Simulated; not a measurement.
# CaO4H4, a composed functional: a self-consistent calculation at fixed positions

Program: an electronic-structure code (development build), plane waves with its own PAW datasets. The cell is a crystal's, with a point defect. It was generated, and needn't be a real material.

## Input

Lengths are in Å, energies in eV and positions fractional. Keys for the starting density, mixing and convergence are left out.

```yaml
crystal:
  lattice:
    - [5.430229, 3.102009, 0.091811]
    - [-1.825497, 3.128718, 0.04028]
    - [0.035179, 0.083815, 5.05524]
  atoms:
    - { symbol: Ca, position: [0.504123, 0.492356, 0.001594] }
    - { symbol: O, position: [0.180035, 0.483049, 0.239233] }
    - { symbol: O, position: [0.659532, 0.00267, 0.228777] }
    - { symbol: O, position: [0.325783, 0.002671, 0.774849] }
    - { symbol: O, position: [0.837066, 0.49126, 0.762636] }
    - { symbol: H, position: [0.163316, 0.504674, 0.421982] }
    - { symbol: H, position: [0.663886, 0.004536, 0.4193] }
    - { symbol: H, position: [0.333014, 0.012412, 0.584109] }
    - { symbol: H, position: [0.829603, 0.517805, 0.573915] }
kpoints:
  mp_grid: { grid: [3, 5, 4], shift: [0.0, 0.5, 0.0] }
magnetization:
  spin_polarized: false
scf:
  occupations: { method: fermi_dirac, width: 0.0136 }
  lower_state_search: "off"
hamiltonian:
  pseudopotentials: { kind: paw }
  xc: { exchange: { rpbe: 0.85, b88: 0.15 }, correlation: pbe }
total_charge: 1
basis:
  ecutwfc: 420
```

## Result

- Free energy: -4158.4990 eV per cell, -462.0554 eV per atom (its zero depends on the PAW datasets)
- Energy extrapolated to zero smearing: -4158.4949 eV per cell
- Valence electrons: 37
- k-points at the start of the run: 31
- Spin: not polarised

Electrons near each atom are the smooth valence density's integral over a sphere (radii in Å: Ca 1.40, O 0.95, H 0.66). The spheres may overlap, only waves up to 11 Å⁻¹ are summed, and the values aren't ionic charges.

| Atom | Electrons |
|---|---|
| Ca 1 | 8.45 |
| O 2 | 5.56 |
| O 3 | 5.65 |
| O 4 | 5.62 |
| O 5 | 5.52 |
| H 6 | 1.14 |
| H 7 | 1.06 |
| H 8 | 1.06 |
| H 9 | 1.07 |

Long-wave Fourier components of the smooth valence density, as its integral over the cell times exp(-iG·r), in electrons:

| h k l | d, Å | Re | Im |
|---|---|---|---|
| 1 0 0 | 6.252 | -8.46 | -0.34 |
| 0 0 1 | 5.053 | 7.73 | -0.13 |
| 1 0 1 | 3.987 | -7.18 | 1.02 |
| 1 0 -1 | 3.875 | -6.98 | -0.89 |
| 0 1 0 | 3.622 | -6.27 | -1.25 |
| 1 -1 0 | 3.147 | -3.70 | -0.24 |
| 2 0 0 | 3.126 | -4.61 | -0.24 |
| 1 1 0 | 3.121 | -4.24 | -0.07 |
| 0 1 1 | 2.975 | -5.20 | -0.32 |
| 0 1 -1 | 2.913 | -4.65 | -0.39 |
| 1 1 1 | 2.696 | 20.0 | 0.26 |
| 2 0 1 | 2.694 | -9.43 | -0.14 |
| 1 -1 -1 | 2.677 | -9.89 | 0.06 |
| 1 -1 1 | 2.666 | 19.8 | -0.94 |

This state isn't known to be the ground state.
